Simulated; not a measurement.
# SiCe5Sc10, PBE: a self-consistent calculation at fixed positions

Program: an electronic-structure code (development build), plane waves with its own PAW datasets. The system is an isolated atom, molecule or cluster in a periodic box.

## Input

Lengths are in Å, energies in eV and positions fractional. Keys for the starting density, mixing and convergence are left out.

```yaml
crystal:
  lattice:
    - [15.628157, 0.0, 0.0]
    - [0.0, 13.32522, 0.0]
    - [0.0, 0.0, 14.808931]
  atoms:
    - { symbol: Si, position: [0.461668796, 0.53993186, 0.418736978] }
    - { symbol: Ce, position: [0.382513399, 0.473172422, 0.243171935] }
    - { symbol: Sc, position: [0.329753523, 0.389163547, 0.454724494] }
    - { symbol: Sc, position: [0.410418175, 0.518467118, 0.612571833] }
    - { symbol: Sc, position: [0.509024343, 0.335485383, 0.398028096] }
    - { symbol: Sc, position: [0.586718944, 0.462595262, 0.542210015] }
    - { symbol: Sc, position: [0.769575107, 0.400377317, 0.486137858] }
    - { symbol: Ce, position: [0.637826642, 0.525178511, 0.328465486] }
    - { symbol: Ce, position: [0.292788803, 0.644259364, 0.460636152] }
    - { symbol: Sc, position: [0.251731969, 0.27024818, 0.314942034] }
    - { symbol: Sc, position: [0.48588283, 0.642601923, 0.756828065] }
    - { symbol: Ce, position: [0.468453244, 0.72975182, 0.295339949] }
    - { symbol: Sc, position: [0.230424893, 0.58089726, 0.670662086] }
    - { symbol: Ce, position: [0.539301044, 0.719829963, 0.541920921] }
    - { symbol: Sc, position: [0.661330202, 0.57179435, 0.694171049] }
    - { symbol: Sc, position: [0.682606669, 0.275742959, 0.330881191] }
kpoints:
  mp_grid: { grid: [1, 1, 1], shift: [0.0, 0.0, 0.0] }
magnetization:
  spin_polarized: false
scf:
  occupations: { method: fermi_dirac }
  lower_state_search: "off"
hamiltonian:
  pseudopotentials: { kind: paw }
  xc: pbe
basis:
  ecutwfc: 420
```

## Result

- Free energy: -54845.6599 eV per cell, -3427.8537 eV per atom (its zero depends on the PAW datasets)
- Energy extrapolated to zero smearing: -54844.1384 eV per cell
- Valence electrons: 174
- k-points at the start of the run: 1
- Spin: not polarised

Electrons near each atom are the smooth valence density's integral over a sphere (radii in Å: Si 1.40, Ce 1.40, Sc 1.40). The spheres may overlap, only waves up to 11 Å⁻¹ are summed, and the values aren't ionic charges.

| Atom | Electrons |
|---|---|
| Si 1 | 3.30 |
| Ce 2 | 9.29 |
| Sc 3 | 9.46 |
| Sc 4 | 9.47 |
| Sc 5 | 9.46 |
| Sc 6 | 9.51 |
| Sc 7 | 9.32 |
| Ce 8 | 9.31 |
| Ce 9 | 9.31 |
| Sc 10 | 9.34 |
| Sc 11 | 9.37 |
| Ce 12 | 9.28 |
| Sc 13 | 9.31 |
| Ce 14 | 9.28 |
| Sc 15 | 9.37 |
| Sc 16 | 9.37 |

Long-wave Fourier components of the smooth valence density, as its integral over the cell times exp(-iG·r), in electrons:

| h k l | d, Å | Re | Im |
|---|---|---|---|
| 1 0 0 | 15.628 | -97.7 | -12.2 |
| 0 0 1 | 14.809 | -99.5 | -23.7 |
| 0 1 0 | 13.325 | -108 | 5.62 |
| 1 0 1 | 10.749 | 48.2 | 16.5 |
| 1 0 -1 | 10.749 | 57.2 | -9.99 |
| 1 1 0 | 10.140 | 69.0 | -10.6 |
| 1 -1 0 | 10.140 | 51.1 | 23.0 |
| 0 1 1 | 9.905 | 30.1 | 3.93 |
| 0 1 -1 | 9.905 | 95.9 | 2.12 |
| 1 1 1 | 8.367 | -29.9 | 1.13 |
| 1 1 -1 | 8.367 | -53.2 | 4.10 |
| 1 -1 1 | 8.367 | -34.3 | -9.89 |
| 1 -1 -1 | 8.367 | -11.5 | 0.49 |
| 2 0 0 | 7.814 | -4.59 | -0.92 |

This state isn't known to be the ground state.
